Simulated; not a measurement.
# Ir2Sn8Li2, PBE: a self-consistent calculation at fixed positions

Program: an electronic-structure code (development build), plane waves with its own PAW datasets. The cell is disordered. It was generated, and needn't be a real material.

## Input

Lengths are in Å, energies in eV and positions fractional. Keys for the starting density, mixing and convergence are left out.

```yaml
crystal:
  lattice:
    - [5.062275, 0.234028, -0.846087]
    - [-0.13974, 7.116115, 0.571638]
    - [-0.667473, 1.02091, 7.125407]
  atoms:
    - { symbol: Ir, position: [0.160233, 0.63369, 0.020198] }
    - { symbol: Ir, position: [0.331317, 0.27332, 0.255118] }
    - { symbol: Sn, position: [0.626418, 0.443533, 0.988712] }
    - { symbol: Sn, position: [0.388407, 0.910711, 0.514893] }
    - { symbol: Sn, position: [0.716148, 0.242071, 0.71525] }
    - { symbol: Sn, position: [0.221178, 0.265167, 0.724179] }
    - { symbol: Sn, position: [0.738273, 0.614821, 0.500456] }
    - { symbol: Sn, position: [0.949325, 0.905039, 0.679295] }
    - { symbol: Sn, position: [0.089316, 0.015474, 0.040354] }
    - { symbol: Sn, position: [0.871693, 0.225216, 0.37309] }
    - { symbol: Li, position: [0.641658, 0.900025, 0.162691] }
    - { symbol: Li, position: [0.208543, 0.568521, 0.414525] }
kpoints:
  mp_grid: { grid: [4, 3, 3], shift: [0.0, 0.0, 0.5] }
magnetization:
  spin_polarized: false
scf:
  occupations: { method: fermi_dirac }
  lower_state_search: "off"
hamiltonian:
  pseudopotentials: { kind: paw }
  xc: pbe
basis:
  ecutwfc: 420
```

## Result

- Free energy: -72467.2867 eV per cell, -6038.9406 eV per atom (its zero depends on the PAW datasets)
- Energy extrapolated to zero smearing: -72467.1784 eV per cell
- Valence electrons: 152
- k-points at the start of the run: 19
- Spin: not polarised

Electrons near each atom are the smooth valence density's integral over a sphere (radii in Å: Ir 1.40, Sn 1.40, Li 1.40). The spheres may overlap, only waves up to 11 Å⁻¹ are summed, and the values aren't ionic charges.

| Atom | Electrons |
|---|---|
| Ir 1 | 15.77 |
| Ir 2 | 15.95 |
| Sn 3 | 12.28 |
| Sn 4 | 12.39 |
| Sn 5 | 12.72 |
| Sn 6 | 12.60 |
| Sn 7 | 12.40 |
| Sn 8 | 12.60 |
| Sn 9 | 12.43 |
| Sn 10 | 12.52 |
| Li 11 | 2.64 |
| Li 12 | 2.96 |

Long-wave Fourier components of the smooth valence density, as its integral over the cell times exp(-iG·r), in electrons:

| h k l | d, Å | Re | Im |
|---|---|---|---|
| 0 1 0 | 6.945 | 0.72 | -21.7 |
| 0 0 1 | 6.814 | -5.17 | 4.71 |
| 0 1 1 | 5.550 | -15.7 | 8.57 |
| 1 0 0 | 4.966 | 10.0 | -7.02 |
| 1 0 -1 | 4.615 | 18.5 | -23.9 |
| 0 1 -1 | 4.383 | -8.56 | -4.68 |
| 1 1 0 | 4.184 | 14.1 | -1.63 |
| 1 -1 -1 | 4.015 | -0.54 | -8.32 |
| 1 -1 0 | 3.909 | 11.3 | -14.1 |
| 1 1 -1 | 3.693 | 20.7 | 8.44 |
| 1 0 1 | 3.599 | -3.93 | -9.14 |
| 0 2 0 | 3.473 | -12.6 | 2.10 |
| 1 1 1 | 3.450 | 15.1 | 23.7 |
| 0 2 1 | 3.433 | 7.20 | -5.64 |

This state isn't known to be the ground state.
